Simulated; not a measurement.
# Ca4Bi2Se6, PBE: a self-consistent calculation at fixed positions

Program: an electronic-structure code (development build), plane waves with its own PAW datasets. The cell is a known structure type with other elements put in, then strained and with its atoms displaced. It was generated, and needn't be a real material.

## Input

Lengths are in Å, energies in eV and positions fractional. Keys for the starting density, mixing and convergence are left out.

```yaml
crystal:
  lattice:
    - [7.235139, 0.156898, 0.033465]
    - [3.481516, -6.527881, 0.036057]
    - [2.411476, 0.07512, -7.132055]
  atoms:
    - { symbol: Ca, position: [0.992436, 0.986452, 0.996754] }
    - { symbol: Ca, position: [0.122535, 0.672826, 0.527934] }
    - { symbol: Ca, position: [0.847277, 0.290914, 0.517981] }
    - { symbol: Bi, position: [0.666116, 0.59103, 0.007951] }
    - { symbol: Bi, position: [0.297657, 0.353469, 0.057546] }
    - { symbol: Ca, position: [0.50697, 0.976018, 0.544677] }
    - { symbol: Se, position: [0.949835, 0.647147, 0.249982] }
    - { symbol: Se, position: [0.430647, 0.667934, 0.773777] }
    - { symbol: Se, position: [0.131186, 0.298439, 0.810874] }
    - { symbol: Se, position: [0.528152, 0.399188, 0.226419] }
    - { symbol: Se, position: [0.288767, 0.037959, 0.232158] }
    - { symbol: Se, position: [0.671951, 0.999746, 0.774335] }
kpoints:
  mp_grid: { grid: [3, 3, 3], shift: [0.5, 0.0, 0.5] }
magnetization:
  spin_polarized: false
scf:
  occupations: { method: fermi_dirac }
  lower_state_search: "off"
hamiltonian:
  pseudopotentials: { kind: paw }
  xc: pbe
basis:
  ecutwfc: 420
```

## Result

- Free energy: -64884.8036 eV per cell, -5407.0670 eV per atom (its zero depends on the PAW datasets)
- Energy extrapolated to zero smearing: -64884.7187 eV per cell
- Valence electrons: 166
- k-points at the start of the run: 14
- Spin: not polarised

Electrons near each atom are the smooth valence density's integral over a sphere (radii in Å: Ca 1.40, Bi 1.40, Se 1.40). The spheres may overlap, only waves up to 11 Å⁻¹ are summed, and the values aren't ionic charges.

| Atom | Electrons |
|---|---|
| Ca 1 | 8.35 |
| Ca 2 | 8.36 |
| Ca 3 | 8.30 |
| Bi 4 | 13.00 |
| Bi 5 | 13.00 |
| Ca 6 | 8.58 |
| Se 7 | 15.12 |
| Se 8 | 15.10 |
| Se 9 | 15.09 |
| Se 10 | 15.41 |
| Se 11 | 15.07 |
| Se 12 | 15.10 |

Long-wave Fourier components of the smooth valence density, as its integral over the cell times exp(-iG·r), in electrons:

| h k l | d, Å | Re | Im |
|---|---|---|---|
| 0 0 1 | 7.143 | 22.4 | -1.20 |
| 0 1 0 | 6.602 | -11.0 | -3.52 |
| 1 0 0 | 6.185 | -13.5 | -10.4 |
| 1 1 0 | 5.995 | -14.0 | -0.54 |
| 1 0 1 | 5.528 | -12.7 | -11.0 |
| 1 1 1 | 5.370 | 3.75 | -4.66 |
| 0 1 -1 | 4.864 | -7.45 | -20.0 |
| 0 1 1 | 4.833 | -14.3 | 6.61 |
| 1 0 -1 | 4.126 | 1.39 | 0.53 |
| 1 1 -1 | 4.077 | -6.46 | -3.94 |
| 1 -1 0 | 3.770 | 11.2 | 1.20 |
| 1 2 0 | 3.642 | -16.8 | 5.83 |
| 1 -1 1 | 3.612 | -20.4 | -8.53 |
| 0 0 2 | 3.571 | -27.5 | -4.41 |

This state isn't known to be the ground state.
